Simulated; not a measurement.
# PtZn, PBE: a self-consistent calculation at fixed positions

Program: an electronic-structure code (development build), plane waves with its own PAW datasets. The cell matches entry 1522602 of the Crystallography Open Database, at 1.007 times its volume per atom.

## Input

Lengths are in Å, energies in eV and positions fractional. Keys for the starting density, mixing and convergence are left out.

```yaml
crystal:
  lattice:
    - [2.870502, 0.0, 0.0]
    - [0.0, 2.870502, 0.0]
    - [0.0, 0.0, 3.517969]
  atoms:
    - { symbol: Pt, position: [0.0, 0.0, 0.0] }
    - { symbol: Zn, position: [0.5, 0.5, 0.5] }
kpoints:
  mp_grid: { grid: [6, 6, 5], shift: [0.0, 0.0, 0.5] }
magnetization:
  spin_polarized: false
scf:
  occupations: { method: fermi_dirac }
  lower_state_search: "off"
hamiltonian:
  pseudopotentials: { kind: paw }
  xc: pbe
basis:
  ecutwfc: 420
```

## Result

- Free energy: -15843.1777 eV per cell, -7921.5889 eV per atom (its zero depends on the PAW datasets)
- Energy extrapolated to zero smearing: -15843.1684 eV per cell
- Valence electrons: 30
- k-points at the start of the run: 30
- Spin: not polarised

Electrons near each atom are the smooth valence density's integral over a sphere (radii in Å: Pt 1.40, Zn 1.40). The spheres may overlap, only waves up to 11 Å⁻¹ are summed, and the values aren't ionic charges.

| Atom | Electrons |
|---|---|
| Pt 1 | 17.02 |
| Zn 2 | 11.46 |

Long-wave Fourier components of the smooth valence density, as its integral over the cell times exp(-iG·r), in electrons:

| h k l | d, Å | Re | Im |
|---|---|---|---|
| 0 0 1 | 3.518 | 3.24 | 0.00 |
| 0 1 0 | 2.870 | 2.18 | 0.00 |
| 1 0 0 | 2.870 | 2.18 | 0.00 |
| 0 1 1 | 2.224 | 14.5 | 0.00 |
| 0 1 -1 | 2.224 | 14.5 | 0.00 |
| 1 0 1 | 2.224 | 14.5 | 0.00 |
| 1 0 -1 | 2.224 | 14.5 | 0.00 |
| 1 1 0 | 2.030 | 13.0 | 0.00 |
| 1 -1 0 | 2.030 | 13.0 | 0.00 |
| 0 0 2 | 1.759 | 10.6 | 0.00 |
| 1 1 1 | 1.758 | -0.74 | 0.00 |
| 1 1 -1 | 1.758 | -0.74 | 0.00 |
| 1 -1 1 | 1.758 | -0.74 | 0.00 |
| 1 -1 -1 | 1.758 | -0.74 | 0.00 |

This state isn't known to be the ground state.
